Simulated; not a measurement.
# Li, r2SCAN: a self-consistent calculation at fixed positions

Program: an electronic-structure code (development build), plane waves with its own PAW datasets. The system is an isolated atom, molecule or cluster in a periodic box.

## Input

Lengths are in Å, energies in eV and positions fractional. Keys for the starting density, mixing and convergence are left out.

```yaml
crystal:
  lattice:
    - [11.695724, 0.0, 0.0]
    - [0.0, 10.726005, 0.0]
    - [0.0, 0.0, 10.263132]
  atoms:
    - { symbol: Li, position: [0.889766, 0.738151, 0.742323] }
kpoints:
  mp_grid: { grid: [1, 1, 1], shift: [0.0, 0.0, 0.0] }
magnetization:
  spin_polarized: false
scf:
  occupations: { method: fermi_dirac }
  lower_state_search: "off"
hamiltonian:
  pseudopotentials: { kind: paw }
  xc: r2scan
basis:
  ecutwfc: 500
```

## Result

- Free energy: -203.3217 eV per cell, -203.3217 eV per atom (its zero depends on the PAW datasets)
- Energy extrapolated to zero smearing: -203.2523 eV per cell
- Valence electrons: 3
- k-points at the start of the run: 1
- Spin: not polarised

Electrons near each atom are the smooth valence density's integral over a sphere (radii in Å: Li 1.40). The spheres may overlap, only waves up to 11 Å⁻¹ are summed, and the values aren't ionic charges.

| Atom | Electrons |
|---|---|
| Li 1 | 2.18 |

Long-wave Fourier components of the smooth valence density, as its integral over the cell times exp(-iG·r), in electrons:

| h k l | d, Å | Re | Im |
|---|---|---|---|
| 1 0 0 | 11.696 | 2.12 | 1.76 |
| 0 1 0 | 10.726 | -0.20 | 2.70 |
| 0 0 1 | 10.263 | -0.13 | 2.68 |
| 1 1 0 | 7.905 | -1.76 | 1.82 |
| 1 -1 0 | 7.905 | 1.47 | -2.07 |
| 1 0 1 | 7.714 | -1.70 | 1.85 |
| 1 0 -1 | 7.714 | 1.51 | -2.01 |
| 0 1 1 | 7.415 | -2.46 | -0.30 |
| 0 1 -1 | 7.415 | 2.48 | 0.07 |
| 1 1 1 | 6.263 | -1.61 | -1.71 |
| 1 1 -1 | 6.263 | 1.77 | 1.55 |
| 1 -1 1 | 6.263 | 1.85 | 1.45 |
| 1 -1 -1 | 6.263 | -1.98 | -1.27 |
| 2 0 0 | 5.848 | 0.42 | 2.26 |

This state isn't known to be the ground state.
